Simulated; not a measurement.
# Dy2Si2O7, r2SCAN: a self-consistent calculation at fixed positions

Program: an electronic-structure code (development build), plane waves with its own PAW datasets. The cell is a known structure type with other elements put in, at an estimated volume. It was generated, and needn't be a real material.

## Input

Lengths are in Å, energies in eV and positions fractional. Keys for the starting density, mixing and convergence are left out.

```yaml
crystal:
  lattice:
    - [3.417429, 4.462474, 0.0]
    - [3.417429, -4.462474, 0.0]
    - [0.960257, 0.0, -4.604512]
  atoms:
    - { symbol: Dy, position: [0.69345, 0.30655, 0.5] }
    - { symbol: Dy, position: [0.30655, 0.69345, 0.5] }
    - { symbol: Si, position: [0.2186, 0.2186, 0.087] }
    - { symbol: Si, position: [0.7814, 0.7814, 0.913] }
    - { symbol: O, position: [0.3804, 0.3804, 0.787] }
    - { symbol: O, position: [0.6196, 0.6196, 0.213] }
    - { symbol: O, position: [0.0, 0.0, 0.0] }
    - { symbol: O, position: [0.3862, 0.0852, 0.2787] }
    - { symbol: O, position: [0.9148, 0.6138, 0.7213] }
    - { symbol: O, position: [0.6138, 0.9148, 0.7213] }
    - { symbol: O, position: [0.0852, 0.3862, 0.2787] }
kpoints:
  mp_grid: { grid: [4, 4, 4], shift: [0.5, 0.5, 0.0] }
magnetization:
  spin_polarized: false
scf:
  occupations: { method: fermi_dirac, width: 0.0671 }
  lower_state_search: standard
hamiltonian:
  pseudopotentials: { kind: paw }
  xc: r2scan
basis:
  ecutwfc: 500
```

## Result

- Free energy: -26503.6089 eV per cell, -2409.4190 eV per atom (its zero depends on the PAW datasets)
- Energy extrapolated to zero smearing: -26503.4408 eV per cell
- Valence electrons: 90
- k-points at the start of the run: 22
- Spin: not polarised

Electrons near each atom are the smooth valence density's integral over a sphere (radii in Å: Dy 1.40, Si 1.40, O 0.95). The spheres may overlap, only waves up to 11 Å⁻¹ are summed, and the values aren't ionic charges.

| Atom | Electrons |
|---|---|
| Dy 1 | 17.94 |
| Dy 2 | 17.94 |
| Si 3 | 7.26 |
| Si 4 | 7.26 |
| O 5 | 5.93 |
| O 6 | 5.93 |
| O 7 | 6.01 |
| O 8 | 5.89 |
| O 9 | 5.89 |
| O 10 | 5.89 |
| O 11 | 5.89 |

Long-wave Fourier components of the smooth valence density, as the integral over the cell of the density times exp(-iG·r), in electrons:

| h k l | d, Å | Re | Im |
|---|---|---|---|
| 0 1 0 | 5.354 | -12.1 | 0.00 |
| 1 0 0 | 5.354 | -12.1 | 0.00 |
| 0 0 1 | 4.604 | -24.1 | 0.00 |
| 1 -1 0 | 4.463 | -10.2 | 0.00 |
| 0 1 1 | 3.812 | 7.25 | 0.00 |
| 1 0 1 | 3.812 | 7.25 | 0.00 |
| 1 1 0 | 3.345 | 11.0 | 0.00 |
| 0 1 -1 | 3.239 | 18.2 | 0.00 |
| 1 0 -1 | 3.239 | 18.2 | 0.00 |
| 1 -1 1 | 3.204 | 29.7 | 0.00 |
| 1 -1 -1 | 3.204 | 29.7 | 0.00 |
| 1 1 1 | 3.015 | -31.2 | 0.00 |
| 1 -2 0 | 2.718 | 17.3 | 0.00 |
| 2 -1 0 | 2.718 | 17.3 | 0.00 |

This state isn't known to be the ground state. Spin polarisation was switched off, and a magnetic state may lie much lower.
